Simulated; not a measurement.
# Ta2As4, r2SCANh: a self-consistent calculation at fixed positions

Program: an electronic-structure code (development build), plane waves with its own PAW datasets. The cell is a known structure type with other elements put in, at an estimated volume. It was generated, and needn't be a real material.

## Input

Lengths are in Å, energies in eV and positions fractional. Keys for the starting density, mixing and convergence are left out.

```yaml
crystal:
  lattice:
    - [0.0, 3.372502, 0.0]
    - [4.633102, -1.686251, 0.0]
    - [-0.76706, 1.686251, -6.875131]
  atoms:
    - { symbol: Ta, position: [0.8452, 0.3922, 0.7018] }
    - { symbol: Ta, position: [0.1548, 0.6078, 0.2982] }
    - { symbol: As, position: [0.1665, 0.2568, 0.9688] }
    - { symbol: As, position: [0.8785, 0.7432, 0.0312] }
    - { symbol: As, position: [0.5933, 0.8021, 0.6067] }
    - { symbol: As, position: [0.3979, 0.1979, 0.3933] }
kpoints:
  mp_grid: { grid: [4, 2, 2], shift: [0, 0, 0] }
magnetization:
  spin_polarized: false
scf:
  occupations: { method: methfessel_paxton, width: 0.1647 }
hamiltonian:
  pseudopotentials: { kind: paw }
  xc: r2scanh
basis:
  ecutwfc: 500
```

## Result

The hybrid ran on the mesh above. Its free energy and density were then corrected to a 6×4×3 mesh, by adding the change that an r2SCAN run showed between the two meshes.

- Free energy: -39345.2899 eV per cell, -6557.5483 eV per atom (its zero depends on the PAW datasets)
- Valence electrons: 86
- k-points at the start of the run: 12
- Spin: not polarised

Electrons near each atom are the smooth valence density's integral over a sphere (radii in Å: Ta 1.40, As 1.40). The spheres may overlap, only waves up to 11 Å⁻¹ are summed, and the values aren't ionic charges.

| Atom | Electrons |
|---|---|
| Ta 1 | 11.28 |
| Ta 2 | 11.28 |
| As 3 | 14.32 |
| As 4 | 14.32 |
| As 5 | 14.29 |
| As 6 | 14.29 |

Long-wave Fourier components of the smooth valence density, as the integral over the cell of the density times exp(-iG·r), in electrons:

| h k l | d, Å | Re | Im |
|---|---|---|---|
| 0 0 1 | 6.875 | -1.29 | 0.00 |
| 0 1 0 | 4.604 | -7.85 | 0.00 |
| 0 1 -1 | 4.038 | -3.96 | 0.00 |
| 0 1 1 | 3.643 | -2.23 | 0.00 |
| 0 0 2 | 3.438 | 12.7 | 0.00 |
| 1 0 0 | 3.112 | 3.41 | -2.26 |
| 1 -1 1 | 3.112 | 3.41 | -2.26 |
| 1 0 1 | 3.061 | 8.23 | -2.02 |
| 1 -1 0 | 3.061 | 8.23 | -2.02 |
| 0 1 -2 | 2.914 | -12.6 | 0.00 |
| 1 0 -1 | 2.653 | 33.6 | -0.65 |
| 1 -1 2 | 2.653 | 33.6 | -0.65 |
| 0 1 2 | 2.619 | 27.5 | 0.00 |
| 1 0 2 | 2.560 | 22.2 | -2.02 |

This state isn't known to be the ground state.
